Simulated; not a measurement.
# NiSb, r2SCAN: a self-consistent calculation at fixed positions

Program: an electronic-structure code (development build), plane waves with its own PAW datasets. The cell is a known structure type with other elements put in, at an estimated volume. It was generated, and needn't be a real material.

## Input

Lengths are in Å, energies in eV and positions fractional. Keys for the starting density, mixing and convergence are left out.

```yaml
crystal:
  lattice:
    - [0.0, 2.75116752, 2.75116752]
    - [2.75116752, 0.0, 2.75116752]
    - [2.75116752, 2.75116752, 0.0]
  atoms:
    - { symbol: Ni, position: [0.0, 0.0, 0.0], spin: 3.0 }
    - { symbol: Sb, position: [0.5, 0.5, 0.5] }
kpoints:
  mp_grid: { grid: [6, 6, 6], shift: [0.0, 0.0, 0.0] }
magnetization:
  spin_polarized: true
scf:
  occupations: { method: fermi_dirac, width: 0.0273 }
hamiltonian:
  pseudopotentials: { kind: paw }
  xc: r2scan
basis:
  ecutwfc: 500
```

## Result

- Free energy: -12344.0440 eV per cell, -6172.0220 eV per atom (its zero depends on the PAW datasets)
- Energy extrapolated to zero smearing: -12344.0423 eV per cell
- Valence electrons: 33
- k-points at the start of the run: 16
- Spin: collinear
- Total spin moment of the cell: about 0.5 μB

Electrons near each atom are the smooth valence density's integral over a sphere (radii in Å: Ni 1.38, Sb 1.40). The spheres may overlap, only waves up to 11 Å⁻¹ are summed, and the values aren't ionic charges. The spin moments are the program's own, from other spheres that don't overlap.

| Atom | Electrons | Spin moment, μB |
|---|---|---|
| Ni 1 | 17.42 | 0.43 |
| Sb 2 | 13.03 | 0.01 |

Long-wave Fourier components of the smooth valence density, as its integral over the cell times exp(-iG·r), in electrons:

| h k l | d, Å | Re | Im |
|---|---|---|---|
| 0 0 1 | 3.177 | 4.73 | 0.00 |
| 0 1 0 | 3.177 | 4.73 | 0.00 |
| 1 0 0 | 3.177 | 4.73 | 0.00 |
| 1 1 1 | 3.177 | 4.73 | 0.00 |
| 0 1 1 | 2.751 | 21.2 | 0.00 |
| 1 0 1 | 2.751 | 21.2 | 0.00 |
| 1 1 0 | 2.751 | 21.2 | 0.00 |
| 0 1 -1 | 1.945 | 15.9 | 0.00 |
| 1 0 -1 | 1.945 | 15.9 | 0.00 |
| 1 1 2 | 1.945 | 15.9 | 0.00 |
| 1 2 1 | 1.945 | 15.9 | 0.00 |
| 1 -1 0 | 1.945 | 15.9 | 0.00 |
| 2 1 1 | 1.945 | 15.9 | 0.00 |
| 0 1 2 | 1.659 | 4.25 | 0.00 |

This state isn't known to be the ground state.
